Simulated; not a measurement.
# Co3B2Sc, PBE with spin-orbit coupling: a self-consistent calculation at fixed positions

Program: an electronic-structure code (development build), plane waves with its own PAW datasets. The cell is a crystal's, with a point defect. It was generated, and needn't be a real material.

## Input

Lengths are in Å, energies in eV and positions fractional. Keys for the starting density, mixing and convergence are left out.

```yaml
crystal:
  lattice:
    - [2.356649, 3.941032, -0.067834]
    - [-2.326232, 3.92347, 0.03586]
    - [-0.062245, -0.011081, 2.919649]
  atoms:
    - { symbol: Co, position: [0.509269, 0.489354, 0.513432], spin: 3, spin_axis: [0.51316, 0.85816, -0.01477] }
    - { symbol: Co, position: [0.477074, 0.069069, 0.536818], spin: 3, spin_axis: [0.51316, 0.85816, -0.01477] }
    - { symbol: Co, position: [0.996326, 0.477157, 0.436867], spin: 3, spin_axis: [0.51316, 0.85816, -0.01477] }
    - { symbol: B, position: [0.3193, 0.307622, 0.022501] }
    - { symbol: B, position: [0.667083, 0.68206, 0.009289] }
    - { symbol: Sc, position: [0.936497, 0.025148, 0.91477] }
kpoints:
  mp_grid: { grid: [5, 5, 6], shift: [0.5, 0.5, 0.5] }
magnetization:
  noncollinear: true
  spin_orbit: true
scf:
  occupations: { method: cold, width: 0.1811 }
hamiltonian:
  pseudopotentials: { kind: paw_fr }
  xc: pbe
basis:
  ecutwfc: 420
```

## Result

- Free energy: -17825.9905 eV per cell, -2970.9984 eV per atom (its zero depends on the PAW datasets)
- Energy extrapolated to zero smearing: -17825.9881 eV per cell
- Valence electrons: 68
- k-points at the start of the run: 150
- Spin: spinor wavefunctions, with every site's spin moment under 0.01 μB

Electrons near each atom are the smooth valence density's integral over a sphere (radii in Å: Co 1.39, B 1.15, Sc 1.40). The spheres may overlap, only waves up to 11 Å⁻¹ are summed, and the values aren't ionic charges.

| Atom | Electrons |
|---|---|
| Co 1 | 18.20 |
| Co 2 | 18.78 |
| Co 3 | 18.26 |
| B 4 | 4.07 |
| B 5 | 3.42 |
| Sc 6 | 10.19 |

Long-wave Fourier components of the smooth valence density, as its integral over the cell times exp(-iG·r), in electrons:

| h k l | d, Å | Re | Im |
|---|---|---|---|
| 1 0 0 | 4.035 | -8.66 | 2.12 |
| 0 1 0 | 4.008 | -9.14 | -10.4 |
| 1 1 0 | 3.932 | -8.31 | 3.51 |
| 0 0 1 | 2.917 | -28.0 | 2.00 |
| 1 0 -1 | 2.412 | 15.5 | 7.64 |
| 0 1 1 | 2.397 | 15.8 | 14.3 |
| 1 1 -1 | 2.352 | 14.2 | -5.85 |
| 1 -1 0 | 2.340 | -3.21 | -3.42 |
| 1 1 1 | 2.334 | 10.2 | 4.78 |
| 0 1 -1 | 2.322 | 13.7 | -2.21 |
| 1 0 1 | 2.319 | 13.6 | -2.95 |
| 2 1 0 | 2.294 | -5.18 | 0.06 |
| 1 2 0 | 2.280 | -2.15 | 10.1 |
| 2 0 0 | 2.017 | 30.5 | 4.99 |

This state isn't known to be the ground state.
